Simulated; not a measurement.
# TeLi2, r2SCAN: a self-consistent calculation at fixed positions

Program: an electronic-structure code (development build), plane waves with its own PAW datasets. The cell matches entry 1010875 of the Crystallography Open Database, at 1.019 times its volume per atom.

## Input

Lengths are in Å, energies in eV and positions fractional. Keys for the starting density, mixing and convergence are left out.

```yaml
crystal:
  lattice:
    - [0.0, 3.272666, 3.272666]
    - [3.272666, 0.0, 3.272666]
    - [3.272666, 3.272666, 0.0]
  atoms:
    - { symbol: Te, position: [0.0, 0.0, 0.0] }
    - { symbol: Li, position: [0.25, 0.25, 0.25] }
    - { symbol: Li, position: [0.75, 0.75, 0.75] }
kpoints:
  mp_grid: { grid: [5, 5, 5], shift: [0.0, 0.0, 0.0] }
magnetization:
  spin_polarized: false
scf:
  occupations: { method: gaussian, width: 0.0856 }
  lower_state_search: "off"
hamiltonian:
  pseudopotentials: { kind: paw }
  xc: r2scan
basis:
  ecutwfc: 500
```

## Result

- Free energy: -7408.6739 eV per cell, -2469.5580 eV per atom (its zero depends on the PAW datasets)
- Energy extrapolated to zero smearing: -7408.6739 eV per cell
- Valence electrons: 22
- k-points at the start of the run: 10
- Spin: not polarised

Electrons near each atom are the smooth valence density's integral over a sphere (radii in Å: Te 1.40, Li 1.40). The spheres may overlap, only waves up to 11 Å⁻¹ are summed, and the values aren't ionic charges.

| Atom | Electrons |
|---|---|
| Te 1 | 14.26 |
| Li 2 | 2.58 |
| Li 3 | 2.58 |

Long-wave Fourier components of the smooth valence density, as its integral over the cell times exp(-iG·r), in electrons:

| h k l | d, Å | Re | Im |
|---|---|---|---|
| 0 0 1 | 3.779 | 11.3 | 0.00 |
| 0 1 0 | 3.779 | 11.3 | 0.00 |
| 1 0 0 | 3.779 | 11.3 | 0.00 |
| 1 1 1 | 3.779 | 11.3 | 0.00 |
| 0 1 1 | 3.273 | 6.36 | 0.00 |
| 1 0 1 | 3.273 | 6.36 | 0.00 |
| 1 1 0 | 3.273 | 6.36 | 0.00 |
| 0 1 -1 | 2.314 | 10.3 | 0.00 |
| 1 0 -1 | 2.314 | 10.3 | 0.00 |
| 1 1 2 | 2.314 | 10.3 | 0.00 |
| 1 2 1 | 2.314 | 10.3 | 0.00 |
| 1 -1 0 | 2.314 | 10.3 | 0.00 |
| 2 1 1 | 2.314 | 10.3 | 0.00 |
| 1 1 -1 | 1.974 | 5.78 | 0.00 |

This state isn't known to be the ground state.
